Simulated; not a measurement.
# P2Sr2Ag2, r2SCAN: a self-consistent calculation at fixed positions

Program: an electronic-structure code (development build), plane waves with its own PAW datasets. The cell is a crystal's, with a point defect. It was generated, and needn't be a real material. It carries a charge of +1 e.

## Input

Lengths are in Å, energies in eV and positions fractional. Keys for the starting density, mixing and convergence are left out.

```yaml
crystal:
  lattice:
    - [4.444991, 0.007257, 0.030489]
    - [-2.216211, 3.890952, 0.009965]
    - [0.056912, 0.054337, 8.250109]
  atoms:
    - { symbol: P, position: [0.379092, 0.724946, 0.257153] }
    - { symbol: P, position: [0.66931, 0.318061, 0.750453] }
    - { symbol: Sr, position: [0.978387, 0.995915, 0.015549] }
    - { symbol: Ag, position: [0.001295, 0.022651, 0.500771] }
    - { symbol: Sr, position: [0.311132, 0.664605, 0.739859] }
    - { symbol: Ag, position: [0.656808, 0.318593, 0.251281] }
kpoints:
  mp_grid: { grid: [5, 5, 3], shift: [0.5, 0.0, 0.5] }
magnetization:
  spin_polarized: false
scf:
  occupations: { method: fermi_dirac }
  lower_state_search: "off"
hamiltonian:
  pseudopotentials: { kind: paw }
  xc: r2scan
total_charge: 1
basis:
  ecutwfc: 500
```

## Result

- Free energy: -23846.7658 eV per cell, -3974.4610 eV per atom (its zero depends on the PAW datasets)
- Energy extrapolated to zero smearing: -23846.7086 eV per cell
- Valence electrons: 67
- k-points at the start of the run: 38
- Spin: not polarised

Electrons near each atom are the smooth valence density's integral over a sphere (radii in Å: P 1.39, Sr 1.40, Ag 1.40). The spheres may overlap, only waves up to 11 Å⁻¹ are summed, and the values aren't ionic charges.

| Atom | Electrons |
|---|---|
| P 1 | 4.34 |
| P 2 | 4.55 |
| Sr 3 | 7.99 |
| Ag 4 | 17.76 |
| Sr 5 | 8.31 |
| Ag 6 | 18.08 |

Long-wave Fourier components of the smooth valence density, as the integral over the cell of the density times exp(-iG·r), in electrons:

| h k l | d, Å | Re | Im |
|---|---|---|---|
| 0 0 1 | 8.249 | -10.1 | -9.82 |
| 0 0 2 | 4.125 | -6.22 | -1.76 |
| 0 1 0 | 3.894 | 9.74 | -10.1 |
| 1 0 0 | 3.865 | 6.82 | 8.04 |
| 1 -1 0 | 3.855 | 5.84 | -5.16 |
| 0 1 1 | 3.539 | -20.9 | 3.70 |
| 1 0 1 | 3.525 | 4.54 | 6.97 |
| 0 1 -1 | 3.504 | 4.54 | -0.14 |
| 1 -1 1 | 3.500 | -20.3 | 1.90 |
| 1 -1 -1 | 3.485 | 3.98 | -5.03 |
| 1 0 -1 | 3.476 | -21.2 | -4.55 |
| 0 1 2 | 2.850 | 25.1 | 4.84 |
| 1 0 2 | 2.847 | 26.0 | -6.85 |
| 1 -1 2 | 2.824 | 27.5 | 8.10 |

This state isn't known to be the ground state.
